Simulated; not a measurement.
# Sr2Rb2Br6, a composed functional: a self-consistent calculation at fixed positions

Program: an electronic-structure code (development build), plane waves with its own PAW datasets. The cell is a known structure type with other elements put in, at an estimated volume. It was generated, and needn't be a real material.

## Input

Lengths are in Å, energies in eV and positions fractional. Keys for the starting density, mixing and convergence are left out.

```yaml
crystal:
  lattice:
    - [7.613088, 0.0, 0.0]
    - [-3.806544, 6.593131, 0.0]
    - [0.0, 0.0, 6.45386]
  atoms:
    - { symbol: Sr, position: [0.0, 0.0, 0.0] }
    - { symbol: Sr, position: [0.0, 0.0, 0.5] }
    - { symbol: Rb, position: [0.3333, 0.6667, 0.75] }
    - { symbol: Rb, position: [0.6666, 0.3333, 0.25] }
    - { symbol: Br, position: [0.1666, 0.3332, 0.25] }
    - { symbol: Br, position: [0.8334, 0.1666, 0.75] }
    - { symbol: Br, position: [0.6668, 0.8334, 0.25] }
    - { symbol: Br, position: [0.8334, 0.6668, 0.75] }
    - { symbol: Br, position: [0.1666, 0.8334, 0.25] }
    - { symbol: Br, position: [0.3332, 0.1666, 0.75] }
kpoints:
  mp_grid: { grid: [2, 2, 2], shift: [0, 0, 0] }
magnetization:
  spin_polarized: false
scf:
  occupations: { method: fermi_dirac }
hamiltonian:
  pseudopotentials: { kind: paw }
  xc:
    exchange: hjs_pbesol
    correlation: pbesol
    exx: { coeff: 0.207, omega: 0.24 }
basis:
  ecutwfc: 420
```

## Result

The hybrid ran on the mesh above. Its free energy and density were then corrected to a 3×3×3 mesh, by adding the change that a PBEsol run showed between the two meshes.

- Free energy: -29984.9652 eV per cell, -2998.4965 eV per atom (its zero depends on the PAW datasets)
- Valence electrons: 80
- k-points at the start of the run: 6
- Spin: not polarised

Electrons near each atom are the smooth valence density's integral over a sphere (radii in Å: Sr 1.40, Rb 1.40, Br 1.40). The spheres may overlap, only waves up to 11 Å⁻¹ are summed, and the values aren't ionic charges.

| Atom | Electrons |
|---|---|
| Sr 1 | 8.37 |
| Sr 2 | 8.37 |
| Rb 3 | 7.43 |
| Rb 4 | 7.43 |
| Br 5 | 6.21 |
| Br 6 | 6.21 |
| Br 7 | 6.21 |
| Br 8 | 6.21 |
| Br 9 | 6.21 |
| Br 10 | 6.21 |

Long-wave Fourier components of the smooth valence density, as its integral over the cell times exp(-iG·r), in electrons:

| h k l | d, Å | Re | Im |
|---|---|---|---|
| 0 1 0 | 6.593 | 15.0 | 0.00 |
| 1 0 0 | 6.593 | 15.0 | 0.00 |
| 1 -1 0 | 6.593 | 15.0 | 0.00 |
| 0 1 1 | 4.612 | -2.10 | 0.00 |
| 0 1 -1 | 4.612 | 2.10 | 0.00 |
| 1 0 1 | 4.612 | 2.09 | 0.00 |
| 1 0 -1 | 4.612 | -2.09 | 0.00 |
| 1 -1 1 | 4.612 | -2.09 | 0.00 |
| 1 -1 -1 | 4.612 | 2.09 | 0.00 |
| 1 1 0 | 3.807 | 14.3 | 0.00 |
| 1 -2 0 | 3.807 | 14.3 | 0.00 |
| 2 -1 0 | 3.807 | 14.3 | 0.01 |
| 0 2 0 | 3.297 | -4.50 | 0.00 |
| 2 0 0 | 3.297 | -4.49 | 0.00 |

This state isn't known to be the ground state.
